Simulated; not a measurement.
# NbPb, a composed functional: a self-consistent calculation at fixed positions

Program: an electronic-structure code (development build), plane waves with its own PAW datasets. The cell is a known structure type with other elements put in, at an estimated volume. It was generated, and needn't be a real material.

## Input

Lengths are in Å, energies in eV and positions fractional. Keys for the starting density, mixing and convergence are left out.

```yaml
crystal:
  lattice:
    - [3.51145537, 0.0, 0.0]
    - [0.0, 3.51145537, 0.0]
    - [0.0, 0.0, 3.51145537]
  atoms:
    - { symbol: Nb, position: [0.5, 0.5, 0.5] }
    - { symbol: Pb, position: [0.0, 0.0, 0.0] }
kpoints:
  mp_grid: { grid: [5, 5, 5], shift: [0.0, 0.0, 0.0] }
magnetization:
  spin_polarized: false
scf:
  occupations: { method: cold, width: 0.2268 }
  lower_state_search: "off"
hamiltonian:
  pseudopotentials: { kind: paw }
  xc: { exchange: rpw86, correlation: pbe }
basis:
  ecutwfc: 420
```

## Result

- Free energy: -16581.5403 eV per cell, -8290.7701 eV per atom (its zero depends on the PAW datasets)
- Energy extrapolated to zero smearing: -16581.5408 eV per cell
- Valence electrons: 27
- k-points at the start of the run: 10
- Spin: not polarised

Electrons near each atom are the smooth valence density's integral over a sphere (radii in Å: Nb 1.40, Pb 1.40). The spheres may overlap, only waves up to 11 Å⁻¹ are summed, and the values aren't ionic charges.

| Atom | Electrons |
|---|---|
| Nb 1 | 11.21 |
| Pb 2 | 12.25 |

Long-wave Fourier components of the smooth valence density, as its integral over the cell times exp(-iG·r), in electrons:

| h k l | d, Å | Re | Im |
|---|---|---|---|
| 0 0 1 | 3.511 | 0.76 | 0.00 |
| 0 1 0 | 3.511 | 0.76 | 0.00 |
| 1 0 0 | 3.511 | 0.76 | 0.00 |
| 0 1 1 | 2.483 | 11.2 | 0.00 |
| 0 1 -1 | 2.483 | 11.2 | 0.00 |
| 1 0 1 | 2.483 | 11.2 | 0.00 |
| 1 0 -1 | 2.483 | 11.2 | 0.00 |
| 1 1 0 | 2.483 | 11.2 | 0.00 |
| 1 -1 0 | 2.483 | 11.2 | 0.00 |
| 1 1 1 | 2.027 | 0.55 | 0.00 |
| 1 1 -1 | 2.027 | 0.55 | 0.00 |
| 1 -1 1 | 2.027 | 0.55 | 0.00 |
| 1 -1 -1 | 2.027 | 0.55 | 0.00 |
| 0 0 2 | 1.756 | 6.18 | 0.00 |

This state isn't known to be the ground state.
